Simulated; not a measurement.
# AuTi, r2SCAN: a self-consistent calculation at fixed positions

Program: an electronic-structure code (development build), plane waves with its own PAW datasets. The cell is a known structure type with other elements put in, at an estimated volume. It was generated, and needn't be a real material.

## Input

Lengths are in Å, energies in eV and positions fractional. Keys for the starting density, mixing and convergence are left out.

```yaml
crystal:
  lattice:
    - [2.90927, 0.0, 0.0]
    - [0.0, 2.90927, 0.0]
    - [0.0, 0.0, 4.087214]
  atoms:
    - { symbol: Au, position: [0.0, 0.0, 0.0] }
    - { symbol: Ti, position: [0.5, 0.5, 0.5] }
kpoints:
  mp_grid: { grid: [6, 6, 5], shift: [0.5, 0.5, 0.0] }
magnetization:
  spin_polarized: false
scf:
  occupations: { method: fermi_dirac }
  lower_state_search: "off"
hamiltonian:
  pseudopotentials: { kind: paw }
  xc: r2scan
basis:
  ecutwfc: 500
```

## Result

- Free energy: -15668.6110 eV per cell, -7834.3055 eV per atom (its zero depends on the PAW datasets)
- Energy extrapolated to zero smearing: -15668.5574 eV per cell
- Valence electrons: 31
- k-points at the start of the run: 18
- Spin: not polarised

Electrons near each atom are the smooth valence density's integral over a sphere (radii in Å: Au 1.40, Ti 1.40). The spheres may overlap, only waves up to 11 Å⁻¹ are summed, and the values aren't ionic charges.

| Atom | Electrons |
|---|---|
| Au 1 | 18.01 |
| Ti 2 | 10.78 |

Long-wave Fourier components of the smooth valence density, as the integral over the cell of the density times exp(-iG·r), in electrons:

| h k l | d, Å | Re | Im |
|---|---|---|---|
| 0 0 1 | 4.087 | 5.53 | 0.00 |
| 0 1 0 | 2.909 | 4.41 | 0.00 |
| 1 0 0 | 2.909 | 4.41 | 0.00 |
| 0 1 1 | 2.370 | 14.9 | 0.00 |
| 0 1 -1 | 2.370 | 14.9 | 0.00 |
| 1 0 1 | 2.370 | 14.9 | 0.00 |
| 1 0 -1 | 2.370 | 14.9 | 0.00 |
| 1 1 0 | 2.057 | 12.3 | 0.00 |
| 1 -1 0 | 2.057 | 12.3 | 0.00 |
| 0 0 2 | 2.044 | 12.3 | 0.00 |
| 1 1 1 | 1.837 | 1.69 | 0.00 |
| 1 1 -1 | 1.837 | 1.69 | 0.00 |
| 1 -1 1 | 1.837 | 1.69 | 0.00 |
| 1 -1 -1 | 1.837 | 1.69 | 0.00 |

This state isn't known to be the ground state.
